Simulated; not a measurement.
# Au3SNb2, PBEsol: a self-consistent calculation at fixed positions

Program: an electronic-structure code (development build), plane waves with its own PAW datasets. The cell is a crystal's, with a point defect. It was generated, and needn't be a real material.

## Input

Lengths are in Å, energies in eV and positions fractional. Keys for the starting density, mixing and convergence are left out.

```yaml
crystal:
  lattice:
    - [4.570237, -0.039506, -0.002911]
    - [-2.319331, 3.922158, -0.001675]
    - [-0.003435, -0.004265, 5.369903]
  atoms:
    - { symbol: Au, position: [0.323588, 0.630372, 0.244273] }
    - { symbol: S, position: [0.285569, 0.684369, 0.747273] }
    - { symbol: Au, position: [0.648745, 0.297956, 0.277253] }
    - { symbol: Au, position: [0.658854, 0.304653, 0.722088] }
    - { symbol: Nb, position: [0.954086, 0.939837, 0.005024] }
    - { symbol: Nb, position: [0.000958, 0.983178, 0.475599] }
kpoints:
  mp_grid: { grid: [5, 5, 4], shift: [0.5, 0.0, 0.0] }
magnetization:
  spin_polarized: false
scf:
  occupations: { method: methfessel_paxton, width: 0.0458 }
  lower_state_search: "off"
hamiltonian:
  pseudopotentials: { kind: paw }
  xc: pbesol
total_charge: 1
basis:
  ecutwfc: 420
```

## Result

- Free energy: -48916.3600 eV per cell, -8152.7267 eV per atom (its zero depends on the PAW datasets)
- Energy extrapolated to zero smearing: -48916.3598 eV per cell
- Valence electrons: 88
- k-points at the start of the run: 51
- Spin: not polarised

Electrons near each atom are the smooth valence density's integral over a sphere (radii in Å: Au 1.40, S 1.32, Nb 1.40). The spheres may overlap, only waves up to 11 Å⁻¹ are summed, and the values aren't ionic charges.

| Atom | Electrons |
|---|---|
| Au 1 | 18.09 |
| S 2 | 5.35 |
| Au 3 | 18.24 |
| Au 4 | 18.14 |
| Nb 5 | 11.23 |
| Nb 6 | 11.34 |

Long-wave Fourier components of the smooth valence density, as its integral over the cell times exp(-iG·r), in electrons:

| h k l | d, Å | Re | Im |
|---|---|---|---|
| 0 0 1 | 5.370 | -4.95 | -13.5 |
| 1 -1 0 | 3.974 | -7.62 | -9.02 |
| 1 0 0 | 3.914 | -6.24 | 9.43 |
| 0 1 0 | 3.902 | -3.46 | -9.00 |
| 1 -1 -1 | 3.195 | -7.06 | 3.50 |
| 1 -1 1 | 3.194 | 12.1 | 4.37 |
| 1 0 -1 | 3.166 | 10.6 | -5.81 |
| 1 0 1 | 3.160 | -6.58 | 2.33 |
| 0 1 -1 | 3.159 | -5.76 | 0.81 |
| 0 1 1 | 3.154 | 7.05 | 11.5 |
| 0 0 2 | 2.685 | -20.9 | 0.47 |
| 2 -1 0 | 2.285 | 36.0 | -0.38 |
| 1 -2 0 | 2.278 | 34.1 | -11.2 |
| 1 1 0 | 2.244 | 33.6 | 10.6 |

This state isn't known to be the ground state.
